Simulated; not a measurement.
# Re6B4, PBE: a self-consistent calculation at fixed positions

Program: an electronic-structure code (development build), plane waves with its own PAW datasets. The cell is a known structure type with other elements put in, then strained and with its atoms displaced. It was generated, and needn't be a real material.

## Input

Lengths are in Å, energies in eV and positions fractional. Keys for the starting density, mixing and convergence are left out.

```yaml
crystal:
  lattice:
    - [3.22153, 3.173242, 0.031405]
    - [3.292023, -3.245304, -0.04403]
    - [2.083156, -0.09582, -6.302902]
  atoms:
    - { symbol: Re, position: [0.198765, 0.802763, 0.750926] }
    - { symbol: Re, position: [0.829848, 0.186558, 0.243067] }
    - { symbol: Re, position: [0.320338, 0.238232, 0.972382] }
    - { symbol: Re, position: [0.747872, 0.665724, 0.523123] }
    - { symbol: Re, position: [0.672361, 0.736151, 0.023938] }
    - { symbol: Re, position: [0.256828, 0.345818, 0.478677] }
    - { symbol: B, position: [0.707662, 0.119641, 0.644401] }
    - { symbol: B, position: [0.8947, 0.303028, 0.841488] }
    - { symbol: B, position: [0.30428, 0.876341, 0.346595] }
    - { symbol: B, position: [0.121644, 0.678654, 0.156391] }
kpoints:
  mp_grid: { grid: [4, 4, 3], shift: [0.0, 0.0, 0.5] }
magnetization:
  spin_polarized: false
scf:
  occupations: { method: fermi_dirac }
  lower_state_search: "off"
hamiltonian:
  pseudopotentials: { kind: paw }
  xc: pbe
basis:
  ecutwfc: 420
```

## Result

- Free energy: -65827.7772 eV per cell, -6582.7777 eV per atom (its zero depends on the PAW datasets)
- Energy extrapolated to zero smearing: -65827.6494 eV per cell
- Valence electrons: 102
- k-points at the start of the run: 26
- Spin: not polarised

Electrons near each atom are the smooth valence density's integral over a sphere (radii in Å: Re 1.40, B 1.15). The spheres may overlap, only waves up to 11 Å⁻¹ are summed, and the values aren't ionic charges.

| Atom | Electrons |
|---|---|
| Re 1 | 13.64 |
| Re 2 | 13.68 |
| Re 3 | 13.67 |
| Re 4 | 13.63 |
| Re 5 | 13.58 |
| Re 6 | 13.61 |
| B 7 | 2.66 |
| B 8 | 2.73 |
| B 9 | 2.66 |
| B 10 | 2.72 |

Long-wave Fourier components of the smooth valence density, as its integral over the cell times exp(-iG·r), in electrons:

| h k l | d, Å | Re | Im |
|---|---|---|---|
| 0 0 1 | 6.298 | 0.34 | 0.39 |
| 0 1 0 | 4.482 | -2.76 | 0.64 |
| 1 0 0 | 4.421 | 0.18 | -1.15 |
| 0 1 1 | 4.165 | -5.04 | -0.95 |
| 1 0 1 | 4.038 | 8.20 | -1.53 |
| 1 0 -1 | 3.307 | -18.0 | 1.26 |
| 0 1 -1 | 3.291 | 19.6 | -0.45 |
| 1 -1 0 | 3.208 | 13.2 | 1.43 |
| 1 1 1 | 3.202 | -1.32 | -2.81 |
| 0 0 2 | 3.149 | 13.8 | -0.53 |
| 1 1 0 | 3.090 | -10.0 | -1.84 |
| 0 1 2 | 2.937 | -5.62 | 0.31 |
| 1 -1 -1 | 2.886 | -10.9 | 0.18 |
| 1 0 2 | 2.864 | -3.50 | 0.23 |

This state isn't known to be the ground state.
